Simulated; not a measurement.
# Ag2K2F8, a composed functional: a self-consistent calculation at fixed positions

Program: an electronic-structure code (development build), plane waves with its own PAW datasets. The cell is a known structure type with other elements put in, at an estimated volume, with no exact symmetry. It was generated, and needn't be a real material.

## Input

Lengths are in Å, energies in eV and positions fractional. Keys for the starting density, mixing and convergence are left out.

```yaml
crystal:
  lattice:
    - [0.03276195, 5.53919193, -0.06044972]
    - [5.77470188, 0.03276195, 0.10942971]
    - [2.79562157, 2.84569771, -5.72341299]
  atoms:
    - { symbol: Ag, position: [0.488868, 0.993328, 0.012095] }
    - { symbol: Ag, position: [0.987063, 0.497899, 0.988904] }
    - { symbol: K, position: [0.251206, 0.240543, 0.499271] }
    - { symbol: K, position: [0.751602, 0.770269, 0.493826] }
    - { symbol: F, position: [0.763937, 0.275486, 0.771698] }
    - { symbol: F, position: [0.253299, 0.453517, 0.774745] }
    - { symbol: F, position: [0.457038, 0.952082, 0.780844] }
    - { symbol: F, position: [0.945029, 0.800361, 0.781819] }
    - { symbol: F, position: [0.707687, 0.561338, 0.242009] }
    - { symbol: F, position: [0.229284, 0.744102, 0.230922] }
    - { symbol: F, position: [0.064955, 0.248327, 0.228664] }
    - { symbol: F, position: [0.552551, 0.02714, 0.219064] }
kpoints:
  mp_grid: { grid: [4, 4, 3], shift: [0.0, 0.0, 0.0] }
magnetization:
  spin_polarized: false
scf:
  occupations: { method: fermi_dirac }
  lower_state_search: "off"
hamiltonian:
  pseudopotentials: { kind: paw }
  xc: { exchange: r2scan, correlation: pbe }
basis:
  ecutwfc: 500
```

## Result

- Free energy: -24768.0195 eV per cell, -2064.0016 eV per atom (its zero depends on the PAW datasets)
- Energy extrapolated to zero smearing: -24768.0195 eV per cell
- Valence electrons: 112
- k-points at the start of the run: 26
- Spin: not polarised

Electrons near each atom are the smooth valence density's integral over a sphere (radii in Å: Ag 1.40, K 1.40, F 0.96). The spheres may overlap, only waves up to 11 Å⁻¹ are summed, and the values aren't ionic charges.

| Atom | Electrons |
|---|---|
| Ag 1 | 19.92 |
| Ag 2 | 19.08 |
| K 3 | 7.88 |
| K 4 | 7.87 |
| F 5 | 6.76 |
| F 6 | 6.87 |
| F 7 | 6.82 |
| F 8 | 6.75 |
| F 9 | 6.73 |
| F 10 | 6.87 |
| F 11 | 6.73 |
| F 12 | 6.90 |

Long-wave Fourier components of the smooth valence density, as its integral over the cell times exp(-iG·r), in electrons:

| h k l | d, Å | Re | Im |
|---|---|---|---|
| 0 0 1 | 5.744 | 25.9 | -0.59 |
| 0 1 0 | 5.237 | 2.51 | 1.55 |
| 0 1 1 | 5.080 | 2.04 | -0.69 |
| 1 0 1 | 5.031 | -1.39 | 3.30 |
| 1 0 0 | 4.947 | -0.75 | 0.05 |
| 1 1 1 | 4.020 | -32.6 | -0.81 |
| 1 -1 0 | 3.972 | -29.2 | 0.75 |
| 1 -1 1 | 3.332 | -39.3 | -1.92 |
| 1 1 0 | 3.310 | -40.5 | -2.84 |
| 1 1 2 | 3.277 | -37.2 | -1.09 |
| 0 1 -1 | 3.248 | -1.46 | 1.81 |
| 1 -1 -1 | 3.205 | -39.0 | -0.15 |
| 1 0 2 | 3.182 | -0.79 | 4.64 |
| 0 1 2 | 3.136 | -0.73 | -4.91 |

This state isn't known to be the ground state.
